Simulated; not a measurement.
# Cl8Nb2, r2SCAN: a self-consistent calculation at fixed positions

Program: an electronic-structure code (development build), plane waves with its own PAW datasets. The cell is strained, with displaced atoms. It was generated, and needn't be a real material. It carries a charge of +1 e.

## Input

Lengths are in Å, energies in eV and positions fractional. Keys for the starting density, mixing and convergence are left out.

```yaml
crystal:
  lattice:
    - [-0.057177, 6.648463, 0.013931]
    - [3.984596, -3.348064, 4.295433]
    - [4.133096, 3.27985, -4.212542]
  atoms:
    - { symbol: Cl, position: [0.661067, 0.17331, 0.839914] }
    - { symbol: Cl, position: [0.324642, 0.827031, 0.168065] }
    - { symbol: Cl, position: [0.284343, 0.731934, 0.673858] }
    - { symbol: Cl, position: [0.232433, 0.250318, 0.308366] }
    - { symbol: Cl, position: [0.726422, 0.269904, 0.303462] }
    - { symbol: Cl, position: [0.758965, 0.742785, 0.721817] }
    - { symbol: Cl, position: [0.224058, 0.223241, 0.8167] }
    - { symbol: Cl, position: [0.808794, 0.737144, 0.151888] }
    - { symbol: Nb, position: [0.186185, 0.964347, 0.036352] }
    - { symbol: Nb, position: [0.809269, 0.030173, 0.979451] }
kpoints:
  mp_grid: { grid: [4, 3, 3], shift: [0.0, 0.5, 0.5] }
magnetization:
  spin_polarized: false
scf:
  occupations: { method: fermi_dirac }
  lower_state_search: "off"
hamiltonian:
  pseudopotentials: { kind: paw }
  xc: r2scan
total_charge: 1
basis:
  ecutwfc: 500
```

## Result

- Free energy: -17812.8262 eV per cell, -1781.2826 eV per atom (its zero depends on the PAW datasets)
- Energy extrapolated to zero smearing: -17812.7611 eV per cell
- Valence electrons: 81
- k-points at the start of the run: 19
- Spin: not polarised

Electrons near each atom are the smooth valence density's integral over a sphere (radii in Å: Cl 1.28, Nb 1.40). The spheres may overlap, only waves up to 11 Å⁻¹ are summed, and the values aren't ionic charges.

| Atom | Electrons |
|---|---|
| Cl 1 | 6.35 |
| Cl 2 | 6.42 |
| Cl 3 | 6.16 |
| Cl 4 | 6.23 |
| Cl 5 | 6.20 |
| Cl 6 | 6.26 |
| Cl 7 | 6.37 |
| Cl 8 | 6.48 |
| Nb 9 | 11.90 |
| Nb 10 | 11.62 |

Long-wave Fourier components of the smooth valence density, as the integral over the cell of the density times exp(-iG·r), in electrons:

| h k l | d, Å | Re | Im |
|---|---|---|---|
| 0 0 1 | 5.919 | 24.5 | -0.56 |
| 0 1 0 | 5.838 | 24.7 | 0.42 |
| 1 0 0 | 5.253 | 3.95 | -0.44 |
| 1 -1 1 | 5.231 | -2.83 | -0.41 |
| 1 -1 0 | 5.186 | 3.20 | -2.53 |
| 1 0 1 | 5.101 | 3.59 | 0.71 |
| 0 1 -1 | 4.262 | 22.3 | 1.11 |
| 0 1 1 | 4.058 | 17.2 | 1.12 |
| 2 -1 1 | 3.324 | -13.7 | -0.35 |
| 1 0 -1 | 3.313 | 7.24 | 3.45 |
| 1 -1 2 | 3.279 | -4.25 | 2.53 |
| 1 -2 1 | 3.273 | -6.02 | 0.87 |
| 1 1 0 | 3.262 | 5.05 | -0.36 |
| 1 -1 -1 | 3.246 | 8.13 | -2.49 |

This state isn't known to be the ground state.
